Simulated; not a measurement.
# PISr2, PBEsol: a self-consistent calculation at fixed positions

Program: an electronic-structure code (development build), plane waves with its own PAW datasets. The cell is a known structure type with other elements put in, at an estimated volume. It was generated, and needn't be a real material.

## Input

Lengths are in Å, energies in eV and positions fractional. Keys for the starting density, mixing and convergence are left out.

```yaml
crystal:
  lattice:
    - [2.279144, 3.947589, 0.0]
    - [-2.279144, 3.947589, 0.0]
    - [-2.279144, 1.31586, 7.702542]
  atoms:
    - { symbol: P, position: [0.5, 0.0, 0.5] }
    - { symbol: I, position: [0.0, 0.0, 0.0] }
    - { symbol: Sr, position: [0.2313, 0.5374, 0.6939] }
    - { symbol: Sr, position: [0.7687, 0.4626, 0.3061] }
kpoints:
  mp_grid: { grid: [5, 5, 3], shift: [0.0, 0.0, 0.0] }
magnetization:
  spin_polarized: false
scf:
  occupations: { method: fermi_dirac, width: 0.0235 }
  lower_state_search: "off"
hamiltonian:
  pseudopotentials: { kind: paw }
  xc: pbesol
basis:
  ecutwfc: 420
```

## Result

- Free energy: -15162.5278 eV per cell, -3790.6320 eV per atom (its zero depends on the PAW datasets)
- Energy extrapolated to zero smearing: -15162.5278 eV per cell
- Valence electrons: 42
- k-points at the start of the run: 24
- Spin: not polarised

Electrons near each atom are the smooth valence density's integral over a sphere (radii in Å: P 1.39, I 1.40, Sr 1.40). The spheres may overlap, only waves up to 11 Å⁻¹ are summed, and the values aren't ionic charges.

| Atom | Electrons |
|---|---|
| P 1 | 4.45 |
| I 2 | 15.13 |
| Sr 3 | 8.03 |
| Sr 4 | 8.03 |

Long-wave Fourier components of the smooth valence density, as its integral over the cell times exp(-iG·r), in electrons:

| h k l | d, Å | Re | Im |
|---|---|---|---|
| 0 0 1 | 7.702 | 5.04 | 0.00 |
| 0 1 1 | 3.891 | 10.7 | 0.00 |
| 1 0 0 | 3.891 | 10.7 | 0.00 |
| 1 1 0 | 3.891 | 10.7 | 0.00 |
| 0 0 2 | 3.851 | 6.06 | 0.00 |
| 1 0 -1 | 3.736 | 3.52 | 0.00 |
| 1 1 1 | 3.736 | 3.52 | 0.00 |
| 0 1 0 | 3.736 | 3.52 | 0.00 |
| 0 1 2 | 3.259 | 22.1 | 0.00 |
| 1 1 -1 | 3.259 | 22.1 | 0.00 |
| 1 0 1 | 3.259 | 22.1 | 0.00 |
| 1 0 -2 | 3.002 | 13.5 | 0.00 |
| 1 1 2 | 3.002 | 13.5 | 0.00 |
| 0 1 -1 | 3.002 | 13.5 | 0.00 |

This state isn't known to be the ground state.
